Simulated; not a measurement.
# Co4B2, PBE: a self-consistent calculation at fixed positions

Program: an electronic-structure code (development build), plane waves with its own PAW datasets. The cell is a known structure type with other elements put in, then strained and with its atoms displaced. It was generated, and needn't be a real material.

## Input

Lengths are in Å, energies in eV and positions fractional. Keys for the starting density, mixing and convergence are left out.

```yaml
crystal:
  lattice:
    - [2.848079, 0.029236, -0.01115]
    - [0.044874, 4.546847, -0.075548]
    - [-0.016822, -0.07426, 4.341855]
  atoms:
    - { symbol: Co, position: [0.940052, 0.35848, 0.254174] }
    - { symbol: Co, position: [0.448538, 0.116886, 0.733159] }
    - { symbol: Co, position: [0.983422, 0.669893, 0.739684] }
    - { symbol: Co, position: [0.443029, 0.839779, 0.231181] }
    - { symbol: B, position: [0.830064, 0.007378, 0.037133] }
    - { symbol: B, position: [0.504309, 0.468212, 0.569935] }
kpoints:
  mp_grid: { grid: [6, 4, 4], shift: [0.0, 0.5, 0.0] }
magnetization:
  spin_polarized: false
scf:
  occupations: { method: fermi_dirac, width: 0.0167 }
  lower_state_search: "off"
hamiltonian:
  pseudopotentials: { kind: paw }
  xc: pbe
basis:
  ecutwfc: 420
```

## Result

- Free energy: -20814.2286 eV per cell, -3469.0381 eV per atom (its zero depends on the PAW datasets)
- Energy extrapolated to zero smearing: -20814.2222 eV per cell
- Valence electrons: 74
- k-points at the start of the run: 48
- Spin: not polarised

Electrons near each atom are the smooth valence density's integral over a sphere (radii in Å: Co 1.39, B 1.15). The spheres may overlap, only waves up to 11 Å⁻¹ are summed, and the values aren't ionic charges.

| Atom | Electrons |
|---|---|
| Co 1 | 17.21 |
| Co 2 | 17.44 |
| Co 3 | 17.51 |
| Co 4 | 17.45 |
| B 5 | 4.25 |
| B 6 | 3.84 |

Long-wave Fourier components of the smooth valence density, as the integral over the cell of the density times exp(-iG·r), in electrons:

| h k l | d, Å | Re | Im |
|---|---|---|---|
| 0 1 0 | 4.544 | 2.48 | 3.51 |
| 0 0 1 | 4.340 | -0.99 | 0.41 |
| 0 1 -1 | 3.193 | 5.11 | -1.58 |
| 0 1 1 | 3.087 | 1.46 | 5.45 |
| 1 0 0 | 2.848 | -0.25 | -1.09 |
| 1 1 0 | 2.435 | -20.7 | -6.85 |
| 1 -1 0 | 2.392 | -26.7 | -7.02 |
| 1 0 -1 | 2.389 | -2.69 | 0.48 |
| 1 0 1 | 2.373 | 2.80 | 0.54 |
| 0 2 0 | 2.272 | -9.70 | 0.71 |
| 0 0 2 | 2.170 | -39.2 | -6.26 |
| 1 1 -1 | 2.146 | 32.6 | 8.31 |
| 1 -1 1 | 2.105 | 28.6 | 10.9 |
| 1 1 1 | 2.102 | -30.3 | -10.9 |

This state isn't known to be the ground state. Spin polarisation was switched off, and a magnetic state may lie much lower.
